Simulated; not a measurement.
# PtSi, PBE: a self-consistent calculation at fixed positions

Program: an electronic-structure code (development build), plane waves with its own PAW datasets. The cell is a known structure type with other elements put in, at an estimated volume. It was generated, and needn't be a real material.

## Input

Lengths are in Å, energies in eV and positions fractional. Keys for the starting density, mixing and convergence are left out.

```yaml
crystal:
  lattice:
    - [2.824427, 0.0, 0.0]
    - [0.0, 2.824427, 0.0]
    - [0.0, 0.0, 3.866663]
  atoms:
    - { symbol: Pt, position: [0.5, 0.5, 0.5] }
    - { symbol: Si, position: [0.0, 0.0, 0.0] }
kpoints:
  mp_grid: { grid: [6, 6, 5], shift: [0.5, 0.5, 0.0] }
magnetization:
  spin_polarized: false
scf:
  occupations: { method: gaussian, width: 0.0462 }
  lower_state_search: "off"
hamiltonian:
  pseudopotentials: { kind: paw }
  xc: pbe
basis:
  ecutwfc: 420
```

## Result

- Free energy: -13158.9441 eV per cell, -6579.4720 eV per atom (its zero depends on the PAW datasets)
- Energy extrapolated to zero smearing: -13158.9412 eV per cell
- Valence electrons: 22
- k-points at the start of the run: 18
- Spin: not polarised

Electrons near each atom are the smooth valence density's integral over a sphere (radii in Å: Pt 1.40, Si 1.40). The spheres may overlap, only waves up to 11 Å⁻¹ are summed, and the values aren't ionic charges.

| Atom | Electrons |
|---|---|
| Pt 1 | 17.02 |
| Si 2 | 3.24 |

Long-wave Fourier components of the smooth valence density, as the integral over the cell of the density times exp(-iG·r), in electrons:

| h k l | d, Å | Re | Im |
|---|---|---|---|
| 0 0 1 | 3.867 | -11.3 | 0.00 |
| 0 1 0 | 2.824 | -9.41 | 0.00 |
| 1 0 0 | 2.824 | -9.41 | 0.00 |
| 0 1 1 | 2.281 | 8.08 | 0.00 |
| 0 1 -1 | 2.281 | 8.08 | 0.00 |
| 1 0 1 | 2.281 | 8.08 | 0.00 |
| 1 0 -1 | 2.281 | 8.08 | 0.00 |
| 1 1 0 | 1.997 | 6.37 | 0.00 |
| 1 -1 0 | 1.997 | 6.37 | 0.00 |
| 0 0 2 | 1.933 | 5.87 | 0.00 |
| 1 1 1 | 1.774 | -5.17 | 0.00 |
| 1 1 -1 | 1.774 | -5.17 | 0.00 |
| 1 -1 1 | 1.774 | -5.17 | 0.00 |
| 1 -1 -1 | 1.774 | -5.17 | 0.00 |

This state isn't known to be the ground state.
